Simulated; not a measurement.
# In2H4, a composed functional: a self-consistent calculation at fixed positions

Program: an electronic-structure code (development build), plane waves with its own PAW datasets. The cell is a known structure type with other elements put in, at an estimated volume. It was generated, and needn't be a real material.

## Input

Lengths are in Å, energies in eV and positions fractional. Keys for the starting density, mixing and convergence are left out.

```yaml
crystal:
  lattice:
    - [4.660289, 0.0, 0.0]
    - [0.0, 4.660289, 0.0]
    - [0.0, 0.0, 3.136565]
  atoms:
    - { symbol: In, position: [0.0, 0.0, 0.0] }
    - { symbol: In, position: [0.5, 0.5, 0.5] }
    - { symbol: H, position: [0.3053, 0.3053, 0.0] }
    - { symbol: H, position: [0.1947, 0.8053, 0.5] }
    - { symbol: H, position: [0.6947, 0.6947, 0.0] }
    - { symbol: H, position: [0.8053, 0.1947, 0.5] }
kpoints:
  mp_grid: { grid: [2, 2, 4], shift: [0, 0, 0] }
magnetization:
  spin_polarized: false
scf:
  occupations: { method: cold, width: 0.062 }
hamiltonian:
  pseudopotentials: { kind: paw }
  xc:
    exchange: pbe
    correlation: pbe
    exx: { coeff: 0.395, omega: 0.163 }
basis:
  ecutwfc: 420
```

## Result

The hybrid ran on the mesh above. Its free energy and density were then corrected to a 4×4×6 mesh, by adding the change that a PBE run showed between the two meshes.

- Free energy: -11268.4138 eV per cell, -1878.0690 eV per atom (its zero depends on the PAW datasets)
- Valence electrons: 30
- k-points at the start of the run: 9
- Spin: not polarised

Electrons near each atom are the smooth valence density's integral over a sphere (radii in Å: In 1.40, H 0.66). The spheres may overlap, only waves up to 11 Å⁻¹ are summed, and the values aren't ionic charges.

| Atom | Electrons |
|---|---|
| In 1 | 11.57 |
| In 2 | 11.57 |
| H 3 | 0.65 |
| H 4 | 0.65 |
| H 5 | 0.65 |
| H 6 | 0.65 |

Long-wave Fourier components of the smooth valence density, as its integral over the cell times exp(-iG·r), in electrons:

| h k l | d, Å | Re | Im |
|---|---|---|---|
| 1 1 0 | 3.295 | 16.7 | 0.00 |
| 1 -1 0 | 3.295 | 16.7 | 0.00 |
| 0 1 1 | 2.602 | 12.3 | 0.00 |
| 0 1 -1 | 2.602 | 12.3 | 0.00 |
| 1 0 1 | 2.602 | 12.3 | 0.00 |
| 1 0 -1 | 2.602 | 12.3 | 0.00 |
| 0 2 0 | 2.330 | 10.0 | 0.00 |
| 2 0 0 | 2.330 | 10.0 | 0.00 |
| 1 1 1 | 2.272 | -1.96 | 0.00 |
| 1 1 -1 | 2.272 | -1.96 | 0.00 |
| 1 -1 1 | 2.272 | 1.96 | 0.00 |
| 1 -1 -1 | 2.272 | 1.96 | 0.00 |
| 1 2 0 | 2.084 | 1.14 | 0.00 |
| 1 -2 0 | 2.084 | -1.14 | 0.00 |

This state isn't known to be the ground state.
